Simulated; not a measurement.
# BrYO4Cl2, r2SCAN with spin-orbit coupling: a self-consistent calculation at fixed positions

Program: an electronic-structure code (development build), plane waves with its own PAW datasets. The cell is a known structure type with other elements put in, then strained and with its atoms displaced. It was generated, and needn't be a real material.

## Input

Lengths are in Å, energies in eV and positions fractional. Keys for the starting density, mixing and convergence are left out.

```yaml
crystal:
  lattice:
    - [3.657197, 0.057895, 0.019097]
    - [0.057895, 3.498204, -0.149537]
    - [0.045145, -0.353507, 8.71869]
  atoms:
    - { symbol: Br, position: [0.016488, 0.999974, 0.498164] }
    - { symbol: "Y", position: [0.999771, 0.995401, 0.999236] }
    - { symbol: O, position: [0.496745, 0.996001, 0.853894] }
    - { symbol: O, position: [0.000978, 0.495628, 0.848822] }
    - { symbol: O, position: [0.496491, 0.011676, 0.154332] }
    - { symbol: O, position: [0.995858, 0.506354, 0.154181] }
    - { symbol: Cl, position: [0.500236, 0.500317, 0.729895] }
    - { symbol: Cl, position: [0.500698, 0.505742, 0.275449] }
kpoints:
  mp_grid: { grid: [5, 5, 2], shift: [0.0, 0.0, 0.5] }
magnetization:
  noncollinear: true
  spin_orbit: true
scf:
  occupations: { method: fermi_dirac }
hamiltonian:
  pseudopotentials: { kind: paw_fr }
  xc: r2scan
basis:
  ecutwfc: 500
```

## Result

- Free energy: -11075.6192 eV per cell, -1384.4524 eV per atom (its zero depends on the PAW datasets)
- Energy extrapolated to zero smearing: -11075.5222 eV per cell
- Valence electrons: 56
- k-points at the start of the run: 25
- Spin: spinor wavefunctions, with every site's spin moment under 0.01 μB

Electrons near each atom are the smooth valence density's integral over a sphere (radii in Å: Br 1.40, Y 1.40, O 0.95, Cl 1.28). The spheres may overlap, only waves up to 11 Å⁻¹ are summed, and the values aren't ionic charges.

| Atom | Electrons |
|---|---|
| Br 1 | 5.92 |
| Y 2 | 9.42 |
| O 3 | 5.61 |
| O 4 | 5.62 |
| O 5 | 5.59 |
| O 6 | 5.60 |
| Cl 7 | 6.03 |
| Cl 8 | 6.03 |

Long-wave Fourier components of the smooth valence density, as its integral over the cell times exp(-iG·r), in electrons:

| h k l | d, Å | Re | Im |
|---|---|---|---|
| 0 0 1 | 8.695 | 15.1 | -0.23 |
| 0 0 2 | 4.348 | -4.03 | 0.72 |
| 1 0 0 | 3.655 | 2.24 | -0.47 |
| 0 1 0 | 3.488 | 2.00 | 0.16 |
| 1 0 1 | 3.385 | 3.83 | 0.34 |
| 1 0 -1 | 3.355 | 3.57 | 0.26 |
| 0 1 -1 | 3.335 | 3.82 | 0.17 |
| 0 1 1 | 3.148 | 3.77 | -0.06 |
| 0 0 3 | 2.898 | -11.5 | 0.73 |
| 0 1 -2 | 2.839 | 13.7 | 0.09 |
| 1 0 2 | 2.815 | 13.0 | -0.41 |
| 1 0 -2 | 2.781 | 12.5 | -0.05 |
| 0 1 2 | 2.616 | 11.8 | 0.10 |
| 1 1 0 | 2.566 | -4.33 | -0.20 |

A later search on this cell and these settings reached a state 9.3 meV per atom lower, so the state above isn't the ground state.
